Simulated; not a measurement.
# IrCl3, PBE: a self-consistent calculation at fixed positions

Program: an electronic-structure code (development build), plane waves with its own PAW datasets. The system is an isolated atom, molecule or cluster in a periodic box.

## Input

Lengths are in Å, energies in eV and positions fractional. Keys for the starting density, mixing and convergence are left out.

```yaml
crystal:
  lattice:
    - [13.641412, 0.0, 0.0]
    - [0.0, 13.641412, 0.0]
    - [0.0, 0.0, 13.641412]
  atoms:
    - { symbol: Ir, position: [0.5, 0.5, 0.5], spin: 1 }
    - { symbol: Cl, position: [0.677897112, 0.5, 0.5] }
    - { symbol: Cl, position: [0.411051444, 0.654063418, 0.5] }
    - { symbol: Cl, position: [0.411051444, 0.345936582, 0.5] }
kpoints:
  mp_grid: { grid: [1, 1, 1], shift: [0.0, 0.0, 0.0] }
magnetization:
  spin_polarized: true
scf:
  occupations: { method: fermi_dirac }
hamiltonian:
  pseudopotentials: { kind: paw }
  xc: pbe
basis:
  ecutwfc: 420
```

## Result

- Free energy: -15172.0562 eV per cell, -3793.0140 eV per atom (its zero depends on the PAW datasets)
- Energy extrapolated to zero smearing: -15171.9980 eV per cell
- Valence electrons: 38
- k-points at the start of the run: 1
- Spin: collinear
- Total spin moment of the cell: about 3.7 μB

Electrons near each atom are the smooth valence density's integral over a sphere (radii in Å: Ir 1.40, Cl 1.28). The spheres may overlap, only waves up to 11 Å⁻¹ are summed, and the values aren't ionic charges. The spin moments are the program's own, from other spheres that don't overlap.

| Atom | Electrons | Spin moment, μB |
|---|---|---|
| Ir 1 | 15.32 | 2.05 |
| Cl 2 | 6.07 | 0.29 |
| Cl 3 | 6.07 | 0.29 |
| Cl 4 | 6.07 | 0.29 |

Long-wave Fourier components of the smooth valence density, as its integral over the cell times exp(-iG·r), in electrons:

| h k l | d, Å | Re | Im |
|---|---|---|---|
| 0 0 1 | 13.641 | -36.7 | 0.00 |
| 0 1 0 | 13.641 | -30.9 | 0.00 |
| 1 0 0 | 13.641 | -30.8 | -1.09 |
| 0 1 1 | 9.646 | 29.8 | 0.00 |
| 0 1 -1 | 9.646 | 29.8 | 0.00 |
| 1 0 1 | 9.646 | 29.8 | 1.05 |
| 1 0 -1 | 9.646 | 29.8 | 1.05 |
| 1 1 0 | 9.646 | 25.0 | -1.94 |
| 1 -1 0 | 9.646 | 25.0 | -1.94 |
| 1 1 1 | 7.876 | -24.2 | 1.87 |
| 1 1 -1 | 7.876 | -24.2 | 1.87 |
| 1 -1 1 | 7.876 | -24.2 | 1.87 |
| 1 -1 -1 | 7.876 | -24.2 | 1.87 |
| 0 0 2 | 6.821 | 33.2 | 0.00 |

This state isn't known to be the ground state.
